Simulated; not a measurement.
# SnK2Cl6, a composed functional: a self-consistent calculation at fixed positions

Program: an electronic-structure code (development build), plane waves with its own PAW datasets. The cell is strained, with displaced atoms. It was generated, and needn't be a real material.

## Input

Lengths are in Å, energies in eV and positions fractional. Keys for the starting density, mixing and convergence are left out.

```yaml
crystal:
  lattice:
    - [0.040525, 5.06635, 4.806414]
    - [4.758966, 0.06272, 4.784219]
    - [4.87673, 5.161919, -0.055044]
  atoms:
    - { symbol: Sn, position: [0.002139, 0.994472, 0.009801] }
    - { symbol: K, position: [0.238211, 0.264837, 0.275342] }
    - { symbol: K, position: [0.757461, 0.740815, 0.743921] }
    - { symbol: Cl, position: [0.755148, 0.260025, 0.24084] }
    - { symbol: Cl, position: [0.291257, 0.726538, 0.225481] }
    - { symbol: Cl, position: [0.222765, 0.768571, 0.768961] }
    - { symbol: Cl, position: [0.755062, 0.250425, 0.710591] }
    - { symbol: Cl, position: [0.250862, 0.261715, 0.752846] }
    - { symbol: Cl, position: [0.746838, 0.777938, 0.248517] }
kpoints:
  mp_grid: { grid: [3, 3, 3], shift: [0.5, 0.0, 0.5] }
magnetization:
  spin_polarized: false
scf:
  occupations: { method: fermi_dirac, width: 0.0242 }
  lower_state_search: "off"
hamiltonian:
  pseudopotentials: { kind: paw }
  xc:
    exchange: { pbe: { weight: 1.0, kappa: 0.47, mu: 0.1651 } }
    correlation: lyp
basis:
  ecutwfc: 420
```

## Result

- Free energy: -15419.5198 eV per cell, -1713.2800 eV per atom (its zero depends on the PAW datasets)
- Energy extrapolated to zero smearing: -15419.5198 eV per cell
- Valence electrons: 74
- k-points at the start of the run: 14
- Spin: not polarised

Electrons near each atom are the smooth valence density's integral over a sphere (radii in Å: Sn 1.40, K 1.40, Cl 1.28). The spheres may overlap, only waves up to 11 Å⁻¹ are summed, and the values aren't ionic charges.

| Atom | Electrons |
|---|---|
| Sn 1 | 12.43 |
| K 2 | 7.79 |
| K 3 | 7.79 |
| Cl 4 | 6.21 |
| Cl 5 | 6.18 |
| Cl 6 | 6.29 |
| Cl 7 | 6.16 |
| Cl 8 | 6.19 |
| Cl 9 | 6.27 |

Long-wave Fourier components of the smooth valence density, as its integral over the cell times exp(-iG·r), in electrons:

| h k l | d, Å | Re | Im |
|---|---|---|---|
| 0 0 1 | 5.756 | 10.7 | -0.67 |
| 1 1 1 | 5.668 | 12.6 | -0.73 |
| 1 0 0 | 5.612 | 12.1 | 0.14 |
| 0 1 0 | 5.574 | 10.3 | 0.14 |
| 1 0 1 | 5.081 | 8.11 | -0.34 |
| 1 1 0 | 4.822 | 7.92 | 0.54 |
| 0 1 1 | 4.795 | 7.83 | 3.60 |
| 1 1 2 | 3.544 | 12.0 | -5.50 |
| 0 1 -1 | 3.509 | 11.9 | 3.01 |
| 2 1 1 | 3.487 | 11.8 | 0.19 |
| 1 -1 0 | 3.433 | 12.0 | 1.48 |
| 1 0 -1 | 3.428 | 11.3 | -2.46 |
| 1 2 1 | 3.374 | 11.6 | 3.80 |
| 1 0 2 | 3.070 | 11.9 | -0.93 |

This state isn't known to be the ground state.
